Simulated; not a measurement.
# Sc10Pb6, PBE: a self-consistent calculation at fixed positions

Program: an electronic-structure code (development build), plane waves with its own PAW datasets. The cell is disordered. It was generated, and needn't be a real material.

## Input

Lengths are in Å, energies in eV and positions fractional. Keys for the starting density, mixing and convergence are left out.

```yaml
crystal:
  lattice:
    - [7.454365, -0.715023, 0.797976]
    - [0.453347, 7.818597, 1.92453]
    - [-0.140263, -0.502546, 6.945561]
  atoms:
    - { symbol: Sc, position: [0.614263, 0.147171, 0.402998] }
    - { symbol: Sc, position: [0.283439, 0.734563, 0.175485] }
    - { symbol: Sc, position: [0.296176, 0.695598, 0.743801] }
    - { symbol: Sc, position: [0.942195, 0.937331, 0.140396] }
    - { symbol: Pb, position: [0.418341, 0.082127, 0.004074] }
    - { symbol: Pb, position: [0.596307, 0.783571, 0.383593] }
    - { symbol: Pb, position: [0.572038, 0.451587, 0.893904] }
    - { symbol: Pb, position: [0.870031, 0.905823, 0.568192] }
    - { symbol: Pb, position: [0.465617, 0.453779, 0.518884] }
    - { symbol: Pb, position: [0.147563, 0.349158, 0.786976] }
    - { symbol: Sc, position: [0.644366, 0.801491, 0.928923] }
    - { symbol: Sc, position: [0.792359, 0.173564, 0.80035] }
    - { symbol: Sc, position: [0.278474, 0.355092, 0.200529] }
    - { symbol: Sc, position: [0.954486, 0.579362, 0.45022] }
    - { symbol: Sc, position: [0.883488, 0.378953, 0.120124] }
    - { symbol: Sc, position: [0.234672, 0.002847, 0.435994] }
kpoints:
  mp_grid: { grid: [3, 3, 3], shift: [0.5, 0.0, 0.0] }
magnetization:
  spin_polarized: false
scf:
  occupations: { method: fermi_dirac }
  lower_state_search: "off"
hamiltonian:
  pseudopotentials: { kind: paw }
  xc: pbe
basis:
  ecutwfc: 420
```

## Result

- Free energy: -92792.6061 eV per cell, -5799.5379 eV per atom (its zero depends on the PAW datasets)
- Energy extrapolated to zero smearing: -92792.2298 eV per cell
- Valence electrons: 194
- k-points at the start of the run: 14
- Spin: not polarised

Electrons near each atom are the smooth valence density's integral over a sphere (radii in Å: Sc 1.40, Pb 1.40). The spheres may overlap, only waves up to 11 Å⁻¹ are summed, and the values aren't ionic charges.

| Atom | Electrons |
|---|---|
| Sc 1 | 9.55 |
| Sc 2 | 9.61 |
| Sc 3 | 9.52 |
| Sc 4 | 9.48 |
| Pb 5 | 12.17 |
| Pb 6 | 12.32 |
| Pb 7 | 12.30 |
| Pb 8 | 12.36 |
| Pb 9 | 12.29 |
| Pb 10 | 12.20 |
| Sc 11 | 9.58 |
| Sc 12 | 9.55 |
| Sc 13 | 9.59 |
| Sc 14 | 9.41 |
| Sc 15 | 9.47 |
| Sc 16 | 9.54 |

Long-wave Fourier components of the smooth valence density, as its integral over the cell times exp(-iG·r), in electrons:

| h k l | d, Å | Re | Im |
|---|---|---|---|
| 0 1 0 | 7.949 | -0.80 | 1.14 |
| 1 0 0 | 7.496 | -19.0 | 0.86 |
| 0 0 1 | 6.836 | -1.80 | -3.77 |
| 0 1 1 | 5.678 | 5.88 | -25.4 |
| 1 -1 0 | 5.529 | 8.77 | 14.3 |
| 1 1 0 | 5.381 | 2.63 | 11.3 |
| 1 0 1 | 5.311 | -9.18 | -4.48 |
| 1 0 -1 | 4.826 | 0.87 | -2.16 |
| 0 1 -1 | 4.798 | -10.1 | -4.20 |
| 1 1 1 | 4.663 | -6.09 | -2.55 |
| 1 -1 -1 | 4.400 | 3.97 | -1.36 |
| 1 -1 1 | 4.204 | -21.9 | 9.34 |
| 0 2 0 | 3.974 | 2.06 | 22.8 |
| 1 1 -1 | 3.896 | 0.81 | -23.3 |

This state isn't known to be the ground state.
